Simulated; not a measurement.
# Ga2H6La2, a composed functional: a self-consistent calculation at fixed positions

Program: an electronic-structure code (development build), plane waves with its own PAW datasets. The cell is a known structure type with other elements put in, at an estimated volume. It was generated, and needn't be a real material.

## Input

Lengths are in Å, energies in eV and positions fractional. Keys for the starting density, mixing and convergence are left out.

```yaml
crystal:
  lattice:
    - [2.764915, 1.596327, 4.467042]
    - [-2.764915, 1.596327, 4.467042]
    - [0.0, -3.192644, 4.467042]
  atoms:
    - { symbol: Ga, position: [0.0, 0.0, 0.0] }
    - { symbol: Ga, position: [0.5, 0.5, 0.5] }
    - { symbol: H, position: [0.8048, 0.6952, 0.25] }
    - { symbol: H, position: [0.25, 0.8048, 0.6952] }
    - { symbol: H, position: [0.6952, 0.25, 0.8048] }
    - { symbol: H, position: [0.1952, 0.3048, 0.75] }
    - { symbol: H, position: [0.75, 0.1952, 0.3048] }
    - { symbol: H, position: [0.3048, 0.75, 0.1952] }
    - { symbol: La, position: [0.25, 0.25, 0.25] }
    - { symbol: La, position: [0.75, 0.75, 0.75] }
kpoints:
  mp_grid: { grid: [4, 4, 4], shift: [0.5, 0.5, 0.5] }
magnetization:
  spin_polarized: false
scf:
  occupations: { method: fermi_dirac }
  lower_state_search: "off"
hamiltonian:
  pseudopotentials: { kind: paw }
  xc: { exchange: slater, correlation: lda }
total_charge: 1
basis:
  ecutwfc: 420
```

## Result

- Free energy: -19672.3260 eV per cell, -1967.2326 eV per atom (its zero depends on the PAW datasets)
- Energy extrapolated to zero smearing: -19672.2374 eV per cell
- Valence electrons: 53
- k-points at the start of the run: 10
- Spin: not polarised

Electrons near each atom are the smooth valence density's integral over a sphere (radii in Å: Ga 1.40, H 0.66, La 1.40). The spheres may overlap, only waves up to 11 Å⁻¹ are summed, and the values aren't ionic charges.

| Atom | Electrons |
|---|---|
| Ga 1 | 12.18 |
| Ga 2 | 12.18 |
| H 3 | 0.59 |
| H 4 | 0.59 |
| H 5 | 0.59 |
| H 6 | 0.59 |
| H 7 | 0.59 |
| H 8 | 0.59 |
| La 9 | 8.14 |
| La 10 | 8.14 |

Long-wave Fourier components of the smooth valence density, as its integral over the cell times exp(-iG·r), in electrons:

| h k l | d, Å | Re | Im |
|---|---|---|---|
| 0 1 1 | 3.896 | 10.5 | 0.00 |
| 1 0 1 | 3.896 | 10.5 | 0.00 |
| 1 1 0 | 3.896 | 10.5 | 0.00 |
| 1 -1 0 | 2.765 | 22.8 | 0.00 |
| 0 1 -1 | 2.765 | 22.8 | 0.00 |
| 1 0 -1 | 2.765 | 22.8 | 0.00 |
| 1 1 2 | 2.745 | 23.0 | 0.00 |
| 1 2 1 | 2.745 | 23.0 | 0.00 |
| 2 1 1 | 2.745 | 23.0 | 0.00 |
| 0 1 2 | 2.351 | 1.43 | 0.00 |
| 0 2 1 | 2.351 | -1.43 | 0.00 |
| 1 0 2 | 2.351 | -1.43 | 0.00 |
| 1 2 0 | 2.351 | 1.43 | 0.00 |
| 2 0 1 | 2.351 | 1.43 | 0.00 |

This state isn't known to be the ground state.
